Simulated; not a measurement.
# B2Co3Hf, a composed functional: a self-consistent calculation at fixed positions

Program: an electronic-structure code (development build), plane waves with its own PAW datasets. The cell is strained, with displaced atoms. It was generated, and needn't be a real material.

## Input

Lengths are in Å, energies in eV and positions fractional. Keys for the starting density, mixing and convergence are left out.

```yaml
crystal:
  lattice:
    - [2.385773, 4.361624, 0.078239]
    - [-2.331378, 4.330219, -0.005701]
    - [0.052653, 0.02627, 3.027688]
  atoms:
    - { symbol: B, position: [0.342355, 0.345914, 0.9876] }
    - { symbol: B, position: [0.708976, 0.586752, 0.966195] }
    - { symbol: Co, position: [0.489743, 0.522711, 0.426397] }
    - { symbol: Co, position: [0.497514, 0.956609, 0.519651] }
    - { symbol: Co, position: [0.989089, 0.519382, 0.531999] }
    - { symbol: Hf, position: [0.992618, 0.016562, 0.074489] }
kpoints:
  mp_grid: { grid: [3, 3, 4], shift: [0, 0, 0] }
magnetization:
  spin_polarized: false
scf:
  occupations: { method: fermi_dirac }
hamiltonian:
  pseudopotentials: { kind: paw }
  xc:
    exchange: pbe
    correlation: pbe
    exx: { coeff: 0.479, omega: 0.244 }
basis:
  ecutwfc: 420
```

## Result

The hybrid ran on the mesh above. Its free energy and density were then corrected to a 4×5×6 mesh, by adding the change that a PBE run showed between the two meshes.

- Free energy: -31399.7789 eV per cell, -5233.2965 eV per atom (its zero depends on the PAW datasets)
- Valence electrons: 83
- k-points at the start of the run: 19
- Spin: not polarised

Electrons near each atom are the smooth valence density's integral over a sphere (radii in Å: B 1.15, Co 1.39, Hf 1.40). The spheres may overlap, only waves up to 11 Å⁻¹ are summed, and the values aren't ionic charges.

| Atom | Electrons |
|---|---|
| B 1 | 2.93 |
| B 2 | 3.50 |
| Co 3 | 17.96 |
| Co 4 | 17.48 |
| Co 5 | 17.87 |
| Hf 6 | 23.91 |

Long-wave Fourier components of the smooth valence density, as its integral over the cell times exp(-iG·r), in electrons:

| h k l | d, Å | Re | Im |
|---|---|---|---|
| 1 1 0 | 4.345 | 5.49 | -5.85 |
| 1 0 0 | 4.166 | 4.53 | 1.06 |
| 0 1 0 | 4.123 | 2.81 | 4.99 |
| 0 0 1 | 3.026 | -18.3 | -9.01 |
| 1 1 1 | 2.503 | 24.3 | -13.1 |
| 1 0 1 | 2.495 | 22.7 | -0.03 |
| 2 1 0 | 2.482 | 4.84 | 2.95 |
| 0 1 -1 | 2.466 | 22.8 | -4.69 |
| 1 1 -1 | 2.464 | 24.8 | 18.1 |
| 1 2 0 | 2.454 | 6.71 | -7.42 |
| 0 1 1 | 2.413 | 21.1 | -10.1 |
| 1 0 -1 | 2.404 | 22.7 | 1.62 |
| 1 -1 0 | 2.357 | 4.87 | 4.45 |
| 2 2 0 | 2.173 | 41.1 | 1.32 |

This state isn't known to be the ground state.
